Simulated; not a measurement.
# NaCrSe2, r2SCAN with spin-orbit coupling: a self-consistent calculation at fixed positions

Program: an electronic-structure code (development build), plane waves with its own PAW datasets. The cell matches entry 9012111 of the Crystallography Open Database, at 1.013 times its volume per atom.

## Input

Lengths are in Å, energies in eV and positions fractional. Keys for the starting density, mixing and convergence are left out.

```yaml
crystal:
  lattice:
    - [1.87434, 3.246446, 0.0]
    - [-1.87434, 3.246446, 0.0]
    - [0.0, -2.164297, 6.828509]
  atoms:
    - { symbol: Na, position: [0.5, 0.5, 0.5] }
    - { symbol: Cr, position: [0.0, 0.0, 0.0] }
    - { symbol: Se, position: [0.2656, 0.2656, 0.7968] }
    - { symbol: Se, position: [0.7344, 0.7344, 0.2032] }
kpoints:
  mp_grid: { grid: [6, 6, 3], shift: [0.0, 0.0, 0.0] }
magnetization:
  noncollinear: true
  spin_orbit: true
scf:
  occupations: { method: fermi_dirac }
hamiltonian:
  pseudopotentials: { kind: paw_fr }
  xc: r2scan
basis:
  ecutwfc: 500
```

## Result

- Free energy: -15822.0003 eV per cell, -3955.5001 eV per atom (its zero depends on the PAW datasets)
- Energy extrapolated to zero smearing: -15821.8859 eV per cell
- Valence electrons: 55
- k-points at the start of the run: 34
- Spin: spinor wavefunctions, with every site's spin moment under 0.01 μB

Electrons near each atom are the smooth valence density's integral over a sphere (radii in Å: Na 1.40, Cr 1.40, Se 1.40). The spheres may overlap, only waves up to 11 Å⁻¹ are summed, and the values aren't ionic charges.

| Atom | Electrons |
|---|---|
| Na 1 | 8.29 |
| Cr 2 | 13.18 |
| Se 3 | 15.15 |
| Se 4 | 15.15 |

Long-wave Fourier components of the smooth valence density, as its integral over the cell times exp(-iG·r), in electrons:

| h k l | d, Å | Re | Im |
|---|---|---|---|
| 0 0 1 | 6.829 | 13.0 | 0.00 |
| 0 0 2 | 3.414 | -2.67 | 0.00 |
| 0 1 0 | 3.206 | 0.70 | 0.00 |
| 1 0 0 | 3.206 | 0.70 | 0.00 |
| 1 1 -1 | 3.206 | 0.70 | 0.00 |
| 0 1 -1 | 3.095 | -5.62 | 0.00 |
| 1 0 -1 | 3.095 | -5.62 | 0.00 |
| 1 1 0 | 3.095 | -5.62 | 0.00 |
| 0 1 1 | 2.742 | 34.1 | 0.00 |
| 1 0 1 | 2.742 | 34.1 | 0.00 |
| 1 1 -2 | 2.742 | 34.1 | 0.00 |
| 0 1 -2 | 2.545 | -7.00 | 0.00 |
| 1 0 -2 | 2.545 | -7.00 | 0.00 |
| 1 1 1 | 2.545 | -7.00 | 0.00 |

A later search on this cell and these settings reached a state 590 meV per atom lower, so the state above isn't the ground state.
